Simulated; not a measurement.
# Ru2Sn8Mg2, r2SCAN: a self-consistent calculation at fixed positions

Program: an electronic-structure code (development build), plane waves with its own PAW datasets. The cell is strained, with displaced atoms. It was generated, and needn't be a real material.

## Input

Lengths are in Å, energies in eV and positions fractional. Keys for the starting density, mixing and convergence are left out.

```yaml
crystal:
  lattice:
    - [0.232036, 7.070628, 0.011548]
    - [6.775939, 0.232036, 0.06844]
    - [3.447279, 3.641764, -5.293118]
  atoms:
    - { symbol: Ru, position: [0.23863, 0.26533, 0.507809] }
    - { symbol: Ru, position: [0.744859, 0.778786, 0.494625] }
    - { symbol: Sn, position: [0.700706, 0.46684, 0.308846] }
    - { symbol: Sn, position: [0.502161, 0.03824, 0.288948] }
    - { symbol: Sn, position: [0.999597, 0.22364, 0.262373] }
    - { symbol: Sn, position: [0.219622, 0.71044, 0.260858] }
    - { symbol: Sn, position: [0.788934, 0.301905, 0.748839] }
    - { symbol: Sn, position: [0.986462, 0.799939, 0.709318] }
    - { symbol: Sn, position: [0.466284, 0.97224, 0.747702] }
    - { symbol: Sn, position: [0.327617, 0.489532, 0.688865] }
    - { symbol: Mg, position: [0.030084, 0.95884, 0.007801] }
    - { symbol: Mg, position: [0.519013, 0.506071, 0.961465] }
kpoints:
  mp_grid: { grid: [3, 3, 4], shift: [0.0, 0.0, 0.5] }
magnetization:
  spin_polarized: false
scf:
  occupations: { method: fermi_dirac }
  lower_state_search: "off"
hamiltonian:
  pseudopotentials: { kind: paw }
  xc: r2scan
basis:
  ecutwfc: 500
```

## Result

- Free energy: -63942.6628 eV per cell, -5328.5552 eV per atom (its zero depends on the PAW datasets)
- Energy extrapolated to zero smearing: -63942.6023 eV per cell
- Valence electrons: 164
- k-points at the start of the run: 18
- Spin: not polarised

Electrons near each atom are the smooth valence density's integral over a sphere (radii in Å: Ru 1.40, Sn 1.40, Mg 1.40). The spheres may overlap, only waves up to 11 Å⁻¹ are summed, and the values aren't ionic charges.

| Atom | Electrons |
|---|---|
| Ru 1 | 15.19 |
| Ru 2 | 15.21 |
| Sn 3 | 12.41 |
| Sn 4 | 12.34 |
| Sn 5 | 12.35 |
| Sn 6 | 12.38 |
| Sn 7 | 12.33 |
| Sn 8 | 12.25 |
| Sn 9 | 12.44 |
| Sn 10 | 12.35 |
| Mg 11 | 9.17 |
| Mg 12 | 9.24 |

Long-wave Fourier components of the smooth valence density, as its integral over the cell times exp(-iG·r), in electrons:

| h k l | d, Å | Re | Im |
|---|---|---|---|
| 1 0 0 | 5.893 | -3.37 | -1.20 |
| 1 0 1 | 5.880 | 1.58 | -4.48 |
| 0 1 0 | 5.766 | -0.42 | -1.66 |
| 0 1 1 | 5.659 | -1.41 | 0.27 |
| 0 0 1 | 5.332 | -26.1 | 1.85 |
| 1 1 1 | 5.056 | 18.7 | -5.61 |
| 1 -1 0 | 4.728 | 10.9 | -3.38 |
| 1 1 0 | 3.700 | 3.50 | -0.70 |
| 1 1 2 | 3.638 | -1.26 | 4.89 |
| 1 -1 1 | 3.560 | -6.75 | 0.92 |
| 2 0 1 | 3.529 | 11.2 | -0.46 |
| 1 -1 -1 | 3.515 | -8.75 | -12.6 |
| 0 2 1 | 3.382 | 6.98 | 0.39 |
| 1 0 -1 | 3.178 | 1.68 | 2.89 |

This state isn't known to be the ground state.
